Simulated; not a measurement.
# Rh3Sc, a composed functional: a self-consistent calculation at fixed positions

Program: an electronic-structure code (development build), plane waves with its own PAW datasets. The cell is strained, with displaced atoms. It was generated, and needn't be a real material.

## Input

Lengths are in Å, energies in eV and positions fractional. Keys for the starting density, mixing and convergence are left out.

```yaml
crystal:
  lattice:
    - [3.85556, 0.016879, -0.069474]
    - [0.016879, 3.87252, -0.021503]
    - [-0.069474, -0.021503, 3.935788]
  atoms:
    - { symbol: Rh, position: [0.98299, 0.500968, 0.502663] }
    - { symbol: Rh, position: [0.494853, 0.012454, 0.496884] }
    - { symbol: Rh, position: [0.482953, 0.499457, 0.014796] }
    - { symbol: Sc, position: [0.035323, 0.01114, 0.996326] }
kpoints:
  mp_grid: { grid: [5, 5, 5], shift: [0.5, 0.0, 0.0] }
magnetization:
  spin_polarized: false
scf:
  occupations: { method: fermi_dirac }
  lower_state_search: "off"
hamiltonian:
  pseudopotentials: { kind: paw }
  xc:
    exchange: { pbe: { weight: 1.0, kappa: 1.262, mu: 0.1463 } }
    correlation: pbe
basis:
  ecutwfc: 420
```

## Result

- Free energy: -21170.2799 eV per cell, -5292.5700 eV per atom (its zero depends on the PAW datasets)
- Energy extrapolated to zero smearing: -21170.2140 eV per cell
- Valence electrons: 62
- k-points at the start of the run: 63
- Spin: not polarised

Electrons near each atom are the smooth valence density's integral over a sphere (radii in Å: Rh 1.40, Sc 1.40). The spheres may overlap, only waves up to 11 Å⁻¹ are summed, and the values aren't ionic charges.

| Atom | Electrons |
|---|---|
| Rh 1 | 16.39 |
| Rh 2 | 16.40 |
| Rh 3 | 16.41 |
| Sc 4 | 10.01 |

Long-wave Fourier components of the smooth valence density, as the integral over the cell of the density times exp(-iG·r), in electrons:

| h k l | d, Å | Re | Im |
|---|---|---|---|
| 0 0 1 | 3.934 | -5.14 | -1.05 |
| 0 1 0 | 3.872 | -5.12 | -1.51 |
| 1 0 0 | 3.854 | -5.22 | -2.14 |
| 1 0 -1 | 2.803 | -4.00 | -4.59 |
| 0 1 -1 | 2.775 | -4.00 | -0.43 |
| 0 1 1 | 2.745 | -3.98 | 0.96 |
| 1 1 0 | 2.743 | -4.27 | -1.15 |
| 1 -1 0 | 2.720 | -3.98 | -2.06 |
| 1 0 1 | 2.705 | -4.05 | -1.66 |
| 1 1 -1 | 2.286 | 28.3 | 0.55 |
| 1 -1 -1 | 2.256 | 28.0 | 2.45 |
| 1 -1 1 | 2.219 | 27.6 | 1.23 |
| 1 1 1 | 2.216 | 27.5 | -0.64 |
| 0 0 2 | 1.967 | 23.2 | -0.99 |

This state isn't known to be the ground state.
